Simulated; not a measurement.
# CsIO3, PBE with spin-orbit coupling: a self-consistent calculation at fixed positions

Program: an electronic-structure code (development build), plane waves with its own PAW datasets. The cell is a known structure type with other elements put in, at an estimated volume. It was generated, and needn't be a real material.

## Input

Lengths are in Å, energies in eV and positions fractional. Keys for the starting density, mixing and convergence are left out.

```yaml
crystal:
  lattice:
    - [3.402214, 1.96427, 2.914263]
    - [-3.402214, 1.96427, 2.914263]
    - [0.0, -3.92854, 2.914263]
  atoms:
    - { symbol: Cs, position: [0.0, 0.0, 0.0] }
    - { symbol: I, position: [0.4652, 0.4652, 0.4652] }
    - { symbol: O, position: [0.5216, 0.1505, 0.5216] }
    - { symbol: O, position: [0.5216, 0.5216, 0.1505] }
    - { symbol: O, position: [0.1505, 0.5216, 0.5216] }
kpoints:
  mp_grid: { grid: [4, 4, 4], shift: [0.0, 0.0, 0.0] }
magnetization:
  noncollinear: true
  spin_orbit: true
scf:
  occupations: { method: fermi_dirac }
hamiltonian:
  pseudopotentials: { kind: paw_fr }
  xc: pbe
basis:
  ecutwfc: 420
```

## Result

- Free energy: -14885.0022 eV per cell, -2977.0004 eV per atom (its zero depends on the PAW datasets)
- Energy extrapolated to zero smearing: -14885.0022 eV per cell
- Valence electrons: 44
- k-points at the start of the run: 13
- Spin: spinor wavefunctions, with every site's spin moment under 0.01 μB

Electrons near each atom are the smooth valence density's integral over a sphere (radii in Å: Cs 1.40, I 1.40, O 0.95). The spheres may overlap, only waves up to 11 Å⁻¹ are summed, and the values aren't ionic charges.

| Atom | Electrons |
|---|---|
| Cs 1 | 6.68 |
| I 2 | 18.81 |
| O 3 | 6.08 |
| O 4 | 6.08 |
| O 5 | 6.08 |

Long-wave Fourier components of the smooth valence density, as the integral over the cell of the density times exp(-iG·r), in electrons:

| h k l | d, Å | Re | Im |
|---|---|---|---|
| 0 0 1 | 4.886 | -15.0 | -5.76 |
| 0 1 0 | 4.886 | -15.0 | -5.76 |
| 1 0 0 | 4.886 | -15.0 | -5.76 |
| 0 1 1 | 3.511 | 14.1 | 12.0 |
| 1 0 1 | 3.511 | 14.1 | 12.0 |
| 1 1 0 | 3.511 | 14.1 | 12.0 |
| 1 -1 0 | 3.402 | 12.8 | 0.00 |
| 0 1 -1 | 3.402 | 12.8 | 0.00 |
| 1 0 -1 | 3.402 | 12.8 | 0.00 |
| 1 1 1 | 2.914 | -0.17 | -18.3 |
| 1 -1 1 | 2.792 | 1.90 | -6.28 |
| 1 -1 -1 | 2.792 | 1.90 | 6.28 |
| 1 1 -1 | 2.792 | 1.90 | -6.28 |
| 0 0 2 | 2.443 | 15.5 | -2.47 |

This state isn't known to be the ground state.
